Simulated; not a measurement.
# Cu2ZnSnS4, r2SCAN: a self-consistent calculation at fixed positions

Program: an electronic-structure code (development build), plane waves with its own PAW datasets. The cell matches entry 4328658 of the Crystallography Open Database, at 1.029 times its volume per atom.

## Input

Lengths are in Å, energies in eV and positions fractional. Keys for the starting density, mixing and convergence are left out.

```yaml
crystal:
  lattice:
    - [0.0, 5.486777, 0.0]
    - [5.486777, 0.0, 0.0]
    - [2.743389, 2.743389, -5.477286]
  atoms:
    - { symbol: Cu, position: [0.0, 0.0, 0.0] }
    - { symbol: Cu, position: [0.75, 0.25, 0.5] }
    - { symbol: Zn, position: [0.25, 0.75, 0.5] }
    - { symbol: Sn, position: [0.5, 0.5, 0.0] }
    - { symbol: S, position: [0.37161, 0.88441, 0.74358] }
    - { symbol: S, position: [0.11559, 0.11519, 0.25642] }
    - { symbol: S, position: [0.88481, 0.37201, 0.74358] }
    - { symbol: S, position: [0.62799, 0.62839, 0.25642] }
kpoints:
  mp_grid: { grid: [4, 4, 4], shift: [0.0, 0.0, 0.0] }
magnetization:
  spin_polarized: false
scf:
  occupations: { method: fermi_dirac }
  lower_state_search: "off"
hamiltonian:
  pseudopotentials: { kind: paw }
  xc: r2scan
basis:
  ecutwfc: 500
```

## Result

- Free energy: -26254.5596 eV per cell, -3281.8199 eV per atom (its zero depends on the PAW datasets)
- Energy extrapolated to zero smearing: -26254.5570 eV per cell
- Valence electrons: 88
- k-points at the start of the run: 14
- Spin: not polarised

Electrons near each atom are the smooth valence density's integral over a sphere (radii in Å: Cu 1.40, Zn 1.40, Sn 1.40, S 1.32). The spheres may overlap, only waves up to 11 Å⁻¹ are summed, and the values aren't ionic charges.

| Atom | Electrons |
|---|---|
| Cu 1 | 18.63 |
| Cu 2 | 18.63 |
| Zn 3 | 11.42 |
| Sn 4 | 12.33 |
| S 5 | 5.44 |
| S 6 | 5.44 |
| S 7 | 5.44 |
| S 8 | 5.44 |

Long-wave Fourier components of the smooth valence density, as its integral over the cell times exp(-iG·r), in electrons:

| h k l | d, Å | Re | Im |
|---|---|---|---|
| 0 0 1 | 5.477 | 0.14 | 0.00 |
| 0 1 1 | 4.906 | 6.61 | 6.78 |
| 0 1 0 | 4.906 | 6.61 | -6.78 |
| 1 0 0 | 4.906 | 6.61 | 6.78 |
| 1 0 1 | 4.906 | 6.61 | -6.78 |
| 1 1 1 | 3.880 | 0.19 | 0.00 |
| 1 -1 0 | 3.880 | 0.19 | 0.00 |
| 1 1 0 | 3.166 | 46.9 | -11.5 |
| 1 -1 -1 | 3.166 | 46.9 | 11.5 |
| 1 1 2 | 3.166 | 46.9 | 11.5 |
| 1 -1 1 | 3.166 | 46.9 | -11.5 |
| 0 1 2 | 3.040 | 6.28 | -6.25 |
| 0 1 -1 | 3.040 | 6.28 | 6.25 |
| 1 0 2 | 3.040 | 6.28 | 6.25 |

This state isn't known to be the ground state.
